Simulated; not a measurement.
# Ag2Se2K2, r2SCAN: a self-consistent calculation at fixed positions

Program: an electronic-structure code (development build), plane waves with its own PAW datasets. The cell is a slab in vacuum. It was generated, and needn't be a real material.

## Input

Lengths are in Å, energies in eV and positions fractional. Keys for the starting density, mixing and convergence are left out.

```yaml
crystal:
  lattice:
    - [4.501975, 0.0, 0.0]
    - [0.065029, 4.551285, 0.0]
    - [0.0, 0.0, 19.339623]
  atoms:
    - { symbol: Ag, position: [0.046678, 0.01642, 0.341172] }
    - { symbol: Ag, position: [0.441854, 0.456294, 0.330507] }
    - { symbol: Se, position: [0.514335, 0.010562, 0.264866] }
    - { symbol: Se, position: [0.971233, 0.54207, 0.032573] }
    - { symbol: K, position: [0.560802, 0.023025, 0.104779] }
    - { symbol: K, position: [0.016981, 0.479088, 0.210638] }
kpoints:
  mp_grid: { grid: [4, 4, 1], shift: [0.5, 0.0, 0.0] }
magnetization:
  spin_polarized: false
scf:
  occupations: { method: fermi_dirac }
  lower_state_search: "off"
hamiltonian:
  pseudopotentials: { kind: paw }
  xc: r2scan
basis:
  ecutwfc: 500
```

## Result

- Free energy: -29249.6448 eV per cell, -4874.9408 eV per atom (its zero depends on the PAW datasets)
- Energy extrapolated to zero smearing: -29249.5311 eV per cell
- Valence electrons: 88
- k-points at the start of the run: 8
- Spin: not polarised

Electrons near each atom are the smooth valence density's integral over a sphere (radii in Å: Ag 1.40, Se 1.40, K 1.40). The spheres may overlap, only waves up to 11 Å⁻¹ are summed, and the values aren't ionic charges.

| Atom | Electrons |
|---|---|
| Ag 1 | 17.99 |
| Ag 2 | 18.06 |
| Se 3 | 15.17 |
| Se 4 | 14.74 |
| K 5 | 7.86 |
| K 6 | 7.87 |

Long-wave Fourier components of the smooth valence density, as the integral over the cell of the density times exp(-iG·r), in electrons:

| h k l | d, Å | Re | Im |
|---|---|---|---|
| 0 0 1 | 19.340 | 3.97 | -65.0 |
| 0 0 2 | 9.670 | -23.2 | 16.7 |
| 0 0 3 | 6.447 | 42.2 | 2.62 |
| 0 0 4 | 4.835 | 2.26 | -39.2 |
| 0 1 0 | 4.551 | 0.85 | -5.09 |
| 1 0 0 | 4.502 | 0.74 | -4.77 |
| 0 1 1 | 4.430 | -18.0 | -2.67 |
| 0 1 -1 | 4.430 | -4.78 | 13.6 |
| 1 0 1 | 4.384 | 3.65 | 17.1 |
| 1 0 -1 | 4.384 | 15.9 | 1.08 |
| 0 1 2 | 4.118 | -10.4 | 12.9 |
| 0 1 -2 | 4.118 | -20.7 | 1.59 |
| 1 0 2 | 4.081 | 30.0 | 3.26 |
| 1 0 -2 | 4.081 | 7.52 | 10.4 |

This state isn't known to be the ground state.
